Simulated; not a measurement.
# SrCl2Te2I2Bi2, r2SCAN: a self-consistent calculation at fixed positions

Program: an electronic-structure code (development build), plane waves with its own PAW datasets. The cell is a stack of two films. It was generated, and needn't be a real material.

## Input

Lengths are in Å, energies in eV and positions fractional. Keys for the starting density, mixing and convergence are left out.

```yaml
crystal:
  lattice:
    - [4.211817, 0.075567, 0.033514]
    - [-0.124422, -6.758695, -0.173001]
    - [0.096993, 0.304085, 11.424414]
  atoms:
    - { symbol: Sr, position: [0.125057, 0.986686, 0.183323] }
    - { symbol: Cl, position: [0.622405, 0.82028, 0.066459] }
    - { symbol: Cl, position: [0.112525, 0.318274, 0.062817] }
    - { symbol: Te, position: [0.680709, 0.588645, 0.352254] }
    - { symbol: Te, position: [0.177346, 0.596705, 0.690215] }
    - { symbol: I, position: [0.182776, 0.888035, 0.459972] }
    - { symbol: I, position: [0.666899, 0.881906, 0.803598] }
    - { symbol: Bi, position: [0.687018, 0.16807, 0.570357] }
    - { symbol: Bi, position: [0.165427, 0.178103, 0.914445] }
kpoints:
  mp_grid: { grid: [4, 3, 2], shift: [0.5, 0.0, 0.5] }
magnetization:
  spin_polarized: false
scf:
  occupations: { method: fermi_dirac }
  lower_state_search: "off"
hamiltonian:
  pseudopotentials: { kind: paw }
  xc: r2scan
basis:
  ecutwfc: 500
```

## Result

- Free energy: -59587.8700 eV per cell, -6620.8744 eV per atom (its zero depends on the PAW datasets)
- Energy extrapolated to zero smearing: -59587.7863 eV per cell
- Valence electrons: 120
- k-points at the start of the run: 12
- Spin: not polarised

Electrons near each atom are the smooth valence density's integral over a sphere (radii in Å: Sr 1.40, Cl 1.28, Te 1.40, I 1.40, Bi 1.40). The spheres may overlap, only waves up to 11 Å⁻¹ are summed, and the values aren't ionic charges.

| Atom | Electrons |
|---|---|
| Sr 1 | 8.07 |
| Cl 2 | 6.29 |
| Cl 3 | 6.89 |
| Te 4 | 14.01 |
| Te 5 | 13.97 |
| I 6 | 15.05 |
| I 7 | 15.02 |
| Bi 8 | 12.63 |
| Bi 9 | 13.47 |

Long-wave Fourier components of the smooth valence density, as its integral over the cell times exp(-iG·r), in electrons:

| h k l | d, Å | Re | Im |
|---|---|---|---|
| 0 0 1 | 11.412 | -9.85 | 13.0 |
| 0 1 0 | 6.748 | 18.8 | 13.6 |
| 0 1 -1 | 5.945 | 3.63 | -17.1 |
| 0 0 2 | 5.706 | 3.99 | 7.07 |
| 0 1 1 | 5.681 | 8.92 | -7.86 |
| 0 1 -2 | 4.473 | 22.0 | -20.2 |
| 0 1 2 | 4.250 | 3.82 | -14.3 |
| 1 0 0 | 4.209 | 4.97 | -4.04 |
| 1 0 1 | 3.969 | 5.90 | -6.74 |
| 1 0 -1 | 3.930 | 1.90 | -4.08 |
| 0 0 3 | 3.804 | -3.63 | -11.0 |
| 1 -1 0 | 3.630 | 5.40 | 5.44 |
| 1 1 0 | 3.516 | -3.51 | -8.85 |
| 1 -1 1 | 3.501 | -2.38 | 5.10 |

This state isn't known to be the ground state.
